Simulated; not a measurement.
# CdNi3NBa2Cr2S4, PBE: a self-consistent calculation at fixed positions

Program: an electronic-structure code (development build), plane waves with its own PAW datasets. The cell is a stack of two films. It was generated, and needn't be a real material.

## Input

Lengths are in Å, energies in eV and positions fractional. Keys for the starting density, mixing and convergence are left out.

```yaml
crystal:
  lattice:
    - [4.878196, 0.052686, 0.047305]
    - [-0.041734, -4.001589, 0.047056]
    - [0.120288, -0.151052, 12.926536]
  atoms:
    - { symbol: Cd, position: [0.343389, 0.300247, 0.059639] }
    - { symbol: Ni, position: [0.599437, 0.800584, 0.160273] }
    - { symbol: Ni, position: [0.083748, 0.82323, 0.165401] }
    - { symbol: Ni, position: [0.837667, 0.318753, 0.048889] }
    - { symbol: "N", position: [0.860053, 0.857688, 0.051268] }
    - { symbol: Ba, position: [0.988671, 0.045621, 0.842671] }
    - { symbol: Ba, position: [0.482923, 0.541452, 0.375822] }
    - { symbol: Cr, position: [0.467799, 0.579496, 0.667685] }
    - { symbol: Cr, position: [0.000791, 0.040211, 0.546783] }
    - { symbol: S, position: [0.989149, 0.556643, 0.653275] }
    - { symbol: S, position: [0.510216, 0.060391, 0.565559] }
    - { symbol: S, position: [0.477304, 0.554248, 0.854097] }
    - { symbol: S, position: [0.963468, 0.054196, 0.35034] }
kpoints:
  mp_grid: { grid: [4, 5, 2], shift: [0.5, 0.5, 0.0] }
magnetization:
  spin_polarized: false
scf:
  occupations: { method: fermi_dirac }
  lower_state_search: "off"
hamiltonian:
  pseudopotentials: { kind: paw }
  xc: pbe
basis:
  ecutwfc: 420
```

## Result

- Free energy: -48424.7840 eV per cell, -3724.9834 eV per atom (its zero depends on the PAW datasets)
- Energy extrapolated to zero smearing: -48424.5269 eV per cell
- Valence electrons: 151
- k-points at the start of the run: 20
- Spin: not polarised

Electrons near each atom are the smooth valence density's integral over a sphere (radii in Å: Cd 1.40, Ni 1.38, N 1.02, Ba 1.40, Cr 1.40, S 1.32). The spheres may overlap, only waves up to 11 Å⁻¹ are summed, and the values aren't ionic charges.

| Atom | Electrons |
|---|---|
| Cd 1 | 18.91 |
| Ni 2 | 17.78 |
| Ni 3 | 17.77 |
| Ni 4 | 17.96 |
| N 5 | 4.86 |
| Ba 6 | 7.42 |
| Ba 7 | 7.41 |
| Cr 8 | 13.36 |
| Cr 9 | 13.26 |
| S 10 | 5.48 |
| S 11 | 5.49 |
| S 12 | 5.33 |
| S 13 | 5.28 |

Long-wave Fourier components of the smooth valence density, as its integral over the cell times exp(-iG·r), in electrons:

| h k l | d, Å | Re | Im |
|---|---|---|---|
| 0 0 1 | 12.922 | 28.4 | -20.3 |
| 0 0 2 | 6.461 | 15.2 | -56.5 |
| 1 0 0 | 4.877 | 2.80 | 2.52 |
| 1 0 1 | 4.592 | 3.55 | 1.27 |
| 1 0 -1 | 4.534 | -2.80 | 7.75 |
| 0 0 3 | 4.307 | -7.14 | -22.2 |
| 0 1 0 | 4.000 | 3.66 | 4.70 |
| 1 0 2 | 3.929 | 9.59 | 5.65 |
| 1 0 -2 | 3.857 | 9.39 | 2.90 |
| 0 1 1 | 3.847 | 4.15 | -20.6 |
| 0 1 -1 | 3.796 | -17.7 | 2.66 |
| 0 1 2 | 3.438 | 13.9 | -37.9 |
| 0 1 -2 | 3.365 | -8.64 | -33.5 |
| 1 0 3 | 3.260 | -9.66 | 8.94 |

This state isn't known to be the ground state.
